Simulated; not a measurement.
# NOH3, a composed functional: a self-consistent calculation at fixed positions

Program: an electronic-structure code (development build), plane waves with its own PAW datasets. The system is an isolated atom, molecule or cluster in a periodic box.

## Input

Lengths are in Å, energies in eV and positions fractional. Keys for the starting density, mixing and convergence are left out.

```yaml
crystal:
  lattice:
    - [10.702898, 0.0, 0.0]
    - [0.0, 11.851717, 0.0]
    - [0.0, 0.0, 11.201227]
  atoms:
    - { symbol: "N", position: [0.521377961, 0.451083511, 0.500325639] }
    - { symbol: O, position: [0.545738073, 0.557218482, 0.537949161] }
    - { symbol: H, position: [0.474683527, 0.410229091, 0.565947603] }
    - { symbol: H, position: [0.454261927, 0.458839493, 0.434052397] }
    - { symbol: H, position: [0.4674818, 0.589770909, 0.563756042] }
kpoints:
  mp_grid: { grid: [1, 1, 1], shift: [0.0, 0.0, 0.0] }
magnetization:
  spin_polarized: false
scf:
  occupations: { method: fermi_dirac }
  lower_state_search: "off"
hamiltonian:
  pseudopotentials: { kind: paw }
  xc: { exchange: { b88: 0.31, slater: 0.69 }, correlation: pbe }
basis:
  ecutwfc: 420
```

## Result

- Free energy: -970.7438 eV per cell, -194.1488 eV per atom (its zero depends on the PAW datasets)
- Energy extrapolated to zero smearing: -970.7438 eV per cell
- Valence electrons: 14
- k-points at the start of the run: 1
- Spin: not polarised

Electrons near each atom are the smooth valence density's integral over a sphere (radii in Å: N 1.02, O 0.95, H 0.66). The spheres may overlap, only waves up to 11 Å⁻¹ are summed, and the values aren't ionic charges.

| Atom | Electrons |
|---|---|
| N 1 | 5.61 |
| O 2 | 6.02 |
| H 3 | 0.98 |
| H 4 | 0.94 |
| H 5 | 1.06 |

Long-wave Fourier components of the smooth valence density, as its integral over the cell times exp(-iG·r), in electrons:

| h k l | d, Å | Re | Im |
|---|---|---|---|
| 0 1 0 | 11.852 | -12.7 | 0.34 |
| 0 0 1 | 11.201 | -13.2 | 1.71 |
| 1 0 0 | 10.703 | -13.2 | 2.02 |
| 0 1 1 | 8.141 | 11.4 | -1.81 |
| 0 1 -1 | 8.141 | 12.6 | 1.21 |
| 1 1 0 | 7.943 | 11.5 | -2.13 |
| 1 -1 0 | 7.943 | 12.4 | -1.56 |
| 1 0 1 | 7.738 | 12.0 | -3.54 |
| 1 0 -1 | 7.738 | 12.8 | -0.33 |
| 1 1 1 | 6.479 | -10.0 | 3.31 |
| 1 1 -1 | 6.479 | -11.8 | 0.73 |
| 1 -1 1 | 6.479 | -11.9 | 3.07 |
| 1 -1 -1 | 6.479 | -11.5 | -0.02 |
| 0 2 0 | 5.926 | 9.31 | -0.60 |

This state isn't known to be the ground state.
